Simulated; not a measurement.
# KTe2, a composed functional: a self-consistent calculation at fixed positions

Program: an electronic-structure code (development build), plane waves with its own PAW datasets. The cell is a crystal's, with a point defect. It was generated, and needn't be a real material.

## Input

Lengths are in Å, energies in eV and positions fractional. Keys for the starting density, mixing and convergence are left out.

```yaml
crystal:
  lattice:
    - [2.316034, 4.014371, 0.019281]
    - [-2.39757, 4.061446, 0.064566]
    - [-2.449358, 1.453918, 7.90141]
  atoms:
    - { symbol: K, position: [0.507268, 0.98094, 0.504736] }
    - { symbol: Te, position: [0.264717, 0.475321, 0.768317] }
    - { symbol: Te, position: [0.766548, 0.492761, 0.219483] }
kpoints:
  mp_grid: { grid: [5, 5, 3], shift: [0.5, 0.0, 0.5] }
magnetization:
  spin_polarized: false
scf:
  occupations: { method: fermi_dirac }
  lower_state_search: "off"
hamiltonian:
  pseudopotentials: { kind: paw }
  xc: { exchange: r2scan, correlation: pbe }
basis:
  ecutwfc: 500
```

## Result

- Free energy: -15529.8778 eV per cell, -5176.6259 eV per atom (its zero depends on the PAW datasets)
- Energy extrapolated to zero smearing: -15529.7257 eV per cell
- Valence electrons: 41
- k-points at the start of the run: 38
- Spin: not polarised

Electrons near each atom are the smooth valence density's integral over a sphere (radii in Å: K 1.40, Te 1.40). The spheres may overlap, only waves up to 11 Å⁻¹ are summed, and the values aren't ionic charges.

| Atom | Electrons |
|---|---|
| K 1 | 7.86 |
| Te 2 | 13.88 |
| Te 3 | 13.86 |

Long-wave Fourier components of the smooth valence density, as its integral over the cell times exp(-iG·r), in electrons:

| h k l | d, Å | Re | Im |
|---|---|---|---|
| 0 0 1 | 7.862 | -3.46 | 0.42 |
| 0 1 1 | 4.063 | -8.47 | -0.88 |
| 1 0 0 | 3.973 | -5.99 | 0.25 |
| 1 1 0 | 3.965 | -7.49 | -0.45 |
| 0 0 2 | 3.931 | -15.5 | -2.02 |
| 0 1 0 | 3.844 | -16.3 | -1.52 |
| 1 1 1 | 3.844 | -16.3 | -0.63 |
| 1 0 -1 | 3.825 | -15.9 | 2.92 |
| 0 1 2 | 3.413 | 25.3 | 3.87 |
| 1 0 1 | 3.321 | 25.5 | -1.61 |
| 1 1 -1 | 3.299 | 25.1 | -0.15 |
| 1 1 2 | 3.099 | -9.76 | -0.44 |
| 1 0 -2 | 3.076 | -10.8 | 0.94 |
| 0 1 -1 | 3.056 | -8.88 | -0.99 |

This state isn't known to be the ground state.
